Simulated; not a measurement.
# BaP2Ga2, PBE: a self-consistent calculation at fixed positions

Program: an electronic-structure code (development build), plane waves with its own PAW datasets. The cell is a known structure type with other elements put in, at an estimated volume. It was generated, and needn't be a real material.

## Input

Lengths are in Å, energies in eV and positions fractional. Keys for the starting density, mixing and convergence are left out.

```yaml
crystal:
  lattice:
    - [0.0, 4.841865, 0.0]
    - [4.841865, 0.0, 0.0]
    - [2.420932, 2.420932, -5.773794]
  atoms:
    - { symbol: Ba, position: [0.0, 0.0, 0.0] }
    - { symbol: P, position: [0.75, 0.25, 0.5] }
    - { symbol: P, position: [0.25, 0.75, 0.5] }
    - { symbol: Ga, position: [0.388, 0.388, 0.224] }
    - { symbol: Ga, position: [0.612, 0.612, 0.776] }
kpoints:
  mp_grid: { grid: [4, 4, 3], shift: [0.5, 0.5, 0.5] }
magnetization:
  spin_polarized: false
scf:
  occupations: { method: methfessel_paxton, width: 0.2897 }
  lower_state_search: "off"
hamiltonian:
  pseudopotentials: { kind: paw }
  xc: pbe
basis:
  ecutwfc: 420
```

## Result

- Free energy: -15027.3973 eV per cell, -3005.4795 eV per atom (its zero depends on the PAW datasets)
- Energy extrapolated to zero smearing: -15027.3867 eV per cell
- Valence electrons: 46
- k-points at the start of the run: 16
- Spin: not polarised

Electrons near each atom are the smooth valence density's integral over a sphere (radii in Å: Ba 1.40, P 1.39, Ga 1.40). The spheres may overlap, only waves up to 11 Å⁻¹ are summed, and the values aren't ionic charges.

| Atom | Electrons |
|---|---|
| Ba 1 | 7.35 |
| P 2 | 4.01 |
| P 3 | 4.01 |
| Ga 4 | 11.81 |
| Ga 5 | 11.81 |

Long-wave Fourier components of the smooth valence density, as the integral over the cell of the density times exp(-iG·r), in electrons:

| h k l | d, Å | Re | Im |
|---|---|---|---|
| 0 0 1 | 5.774 | 3.09 | 0.00 |
| 0 1 0 | 4.465 | -10.7 | 0.00 |
| 0 1 1 | 4.465 | -10.7 | 0.00 |
| 1 0 0 | 4.465 | -10.7 | 0.00 |
| 1 0 1 | 4.465 | -10.7 | 0.00 |
| 1 -1 0 | 3.424 | 19.1 | 0.00 |
| 1 1 1 | 3.424 | 19.0 | 0.00 |
| 0 1 2 | 3.013 | 12.7 | 0.00 |
| 0 1 -1 | 3.013 | 12.7 | 0.00 |
| 1 0 2 | 3.013 | 12.7 | 0.00 |
| 1 0 -1 | 3.013 | 12.7 | 0.00 |
| 1 1 0 | 2.945 | 9.54 | 0.00 |
| 1 1 2 | 2.945 | 9.54 | 0.00 |
| 1 -1 1 | 2.945 | 9.55 | 0.00 |

This state isn't known to be the ground state.
